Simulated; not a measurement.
# SrTe, a composed functional: a self-consistent calculation at fixed positions

Program: an electronic-structure code (development build), plane waves with its own PAW datasets. The cell is strained, with displaced atoms. It was generated, and needn't be a real material.

## Input

Lengths are in Å, energies in eV and positions fractional. Keys for the starting density, mixing and convergence are left out.

```yaml
crystal:
  lattice:
    - [-0.081023, 3.242398, 3.332096]
    - [3.14856, 0.066399, 3.184674]
    - [3.20162, 3.148035, 0.01334]
  atoms:
    - { symbol: Sr, position: [0.980735, 0.034023, 0.954435] }
    - { symbol: Te, position: [0.54677, 0.48446, 0.480294] }
kpoints:
  mp_grid: { grid: [3, 3, 3], shift: [0, 0, 0] }
magnetization:
  spin_polarized: false
scf:
  occupations: { method: gaussian, width: 0.1069 }
hamiltonian:
  pseudopotentials: { kind: paw }
  xc:
    exchange: pbe
    correlation: pbe
    exx: [{ coeff: 0.194, omega: 0.453 }, { coeff: 0.077 }]
basis:
  ecutwfc: 420
```

## Result

The hybrid ran on the mesh above. Its free energy and density were then corrected to a 5×5×5 mesh, by adding the change that a PBE run showed between the two meshes.

- Free energy: -10532.5002 eV per cell, -5266.2501 eV per atom (its zero depends on the PAW datasets)
- Valence electrons: 26
- k-points at the start of the run: 14
- Spin: not polarised

Electrons near each atom are the smooth valence density's integral over a sphere (radii in Å: Sr 1.40, Te 1.40). The spheres may overlap, only waves up to 11 Å⁻¹ are summed, and the values aren't ionic charges.

| Atom | Electrons |
|---|---|
| Sr 1 | 8.09 |
| Te 2 | 14.33 |

Long-wave Fourier components of the smooth valence density, as its integral over the cell times exp(-iG·r), in electrons:

| h k l | d, Å | Re | Im |
|---|---|---|---|
| 1 0 0 | 3.829 | -5.07 | 4.04 |
| 1 1 1 | 3.704 | -5.50 | 1.92 |
| 0 0 1 | 3.681 | -5.55 | 0.24 |
| 0 1 0 | 3.603 | -5.41 | -2.27 |
| 1 1 0 | 3.247 | 15.0 | -2.45 |
| 0 1 1 | 3.213 | 14.8 | 2.57 |
| 1 0 1 | 3.159 | 14.2 | 0.23 |
| 1 0 -1 | 2.332 | 9.77 | -3.46 |
| 2 1 1 | 2.323 | 9.72 | -1.59 |
| 1 -1 0 | 2.261 | 9.27 | -1.66 |
| 1 1 2 | 2.245 | 9.51 | 1.72 |
| 1 2 1 | 2.238 | 9.85 | 0.11 |
| 0 1 -1 | 2.210 | 9.29 | -1.56 |
| 2 1 0 | 2.003 | -2.85 | 2.87 |

This state isn't known to be the ground state.
